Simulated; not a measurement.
# Fe5Y, PBE: a self-consistent calculation at fixed positions

Program: an electronic-structure code (development build), plane waves with its own PAW datasets. The cell is a slab in vacuum. It was generated, and needn't be a real material.

## Input

Lengths are in Å, energies in eV and positions fractional. Keys for the starting density, mixing and convergence are left out.

```yaml
crystal:
  lattice:
    - [4.995902, 0.0, 0.0]
    - [2.596094, 4.392376, 0.0]
    - [0.0, 0.0, 12.723044]
  atoms:
    - { symbol: Fe, position: [0.478993, 0.477433, 0.088314] }
    - { symbol: Fe, position: [0.477812, 0.011425, 0.08113] }
    - { symbol: Fe, position: [0.963312, 0.538681, 0.085083] }
    - { symbol: "Y", position: [0.989139, 0.051611, 0.252954] }
    - { symbol: Fe, position: [0.358425, 0.26841, 0.243953] }
    - { symbol: Fe, position: [0.673129, 0.670479, 0.243254] }
kpoints:
  mp_grid: { grid: [4, 4, 1], shift: [0.5, 0.0, 0.0] }
magnetization:
  spin_polarized: false
scf:
  occupations: { method: fermi_dirac }
  lower_state_search: "off"
hamiltonian:
  pseudopotentials: { kind: paw }
  xc: pbe
basis:
  ecutwfc: 420
```

## Result

- Free energy: -26242.0356 eV per cell, -4373.6726 eV per atom (its zero depends on the PAW datasets)
- Energy extrapolated to zero smearing: -26241.6881 eV per cell
- Valence electrons: 91
- k-points at the start of the run: 8
- Spin: not polarised

Electrons near each atom are the smooth valence density's integral over a sphere (radii in Å: Fe 1.40, Y 1.40). The spheres may overlap, only waves up to 11 Å⁻¹ are summed, and the values aren't ionic charges.

| Atom | Electrons |
|---|---|
| Fe 1 | 15.52 |
| Fe 2 | 15.57 |
| Fe 3 | 15.55 |
| Y 4 | 8.94 |
| Fe 5 | 15.62 |
| Fe 6 | 15.54 |

Long-wave Fourier components of the smooth valence density, as its integral over the cell times exp(-iG·r), in electrons:

| h k l | d, Å | Re | Im |
|---|---|---|---|
| 0 0 1 | 12.723 | 41.6 | -65.6 |
| 0 0 2 | 6.362 | -17.1 | -40.7 |
| 0 1 0 | 4.392 | -14.0 | -3.59 |
| 1 1 0 | 4.384 | -23.8 | -0.53 |
| 1 0 0 | 4.301 | -21.0 | 1.42 |
| 0 0 3 | 4.241 | -4.35 | -6.08 |
| 0 1 1 | 4.152 | -14.6 | 8.51 |
| 0 1 -1 | 4.152 | -7.33 | -7.89 |
| 1 1 1 | 4.145 | -14.5 | 18.7 |
| 1 1 -1 | 4.145 | -10.9 | -14.0 |
| 1 0 1 | 4.074 | -10.3 | 13.8 |
| 1 0 -1 | 4.074 | -13.6 | -14.6 |
| 0 1 2 | 3.615 | -3.02 | 15.6 |
| 0 1 -2 | 3.615 | -3.68 | -8.21 |

This state isn't known to be the ground state.
